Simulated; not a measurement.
# Ta, PBE: a self-consistent calculation at fixed positions

Program: an electronic-structure code (development build), plane waves with its own PAW datasets. The cell matches entry 9008552 of the Crystallography Open Database, at 0.974 times its volume per atom.

## Input

Lengths are in Å, energies in eV and positions fractional. Keys for the starting density, mixing and convergence are left out.

```yaml
crystal:
  lattice:
    - [-1.638419, 1.638419, 1.638419]
    - [1.638419, -1.638419, 1.638419]
    - [1.638419, 1.638419, -1.638419]
  atoms:
    - { symbol: Ta, position: [0.0, 0.0, 0.0] }
kpoints:
  mp_grid: { grid: [8, 8, 8], shift: [0.0, 0.0, 0.0] }
magnetization:
  spin_polarized: false
scf:
  occupations: { method: fermi_dirac }
  lower_state_search: "off"
hamiltonian:
  pseudopotentials: { kind: paw }
  xc: pbe
basis:
  ecutwfc: 420
```

## Result

- Free energy: -9932.2779 eV per cell, -9932.2779 eV per atom (its zero depends on the PAW datasets)
- Energy extrapolated to zero smearing: -9932.2616 eV per cell
- Valence electrons: 13
- k-points at the start of the run: 29
- Spin: not polarised

Electrons near each atom are the smooth valence density's integral over a sphere (radii in Å: Ta 1.40). The spheres may overlap, only waves up to 11 Å⁻¹ are summed, and the values aren't ionic charges.

| Atom | Electrons |
|---|---|
| Ta 1 | 11.43 |

Long-wave Fourier components of the smooth valence density, as its integral over the cell times exp(-iG·r), in electrons:

| h k l | d, Å | Re | Im |
|---|---|---|---|
| 0 0 1 | 2.317 | 4.52 | 0.00 |
| 0 1 0 | 2.317 | 4.52 | 0.00 |
| 0 1 -1 | 2.317 | 4.52 | 0.00 |
| 1 0 0 | 2.317 | 4.52 | 0.00 |
| 1 0 -1 | 2.317 | 4.52 | 0.00 |
| 1 -1 0 | 2.317 | 4.52 | 0.00 |
| 1 1 -1 | 1.638 | 2.10 | 0.00 |
| 1 -1 1 | 1.638 | 2.10 | 0.00 |
| 1 -1 -1 | 1.638 | 2.10 | 0.00 |
| 0 1 1 | 1.338 | 0.95 | 0.00 |
| 0 1 -2 | 1.338 | 0.95 | 0.00 |
| 0 2 -1 | 1.338 | 0.95 | 0.00 |
| 1 0 1 | 1.338 | 0.95 | 0.00 |
| 1 0 -2 | 1.338 | 0.95 | 0.00 |

This state isn't known to be the ground state.
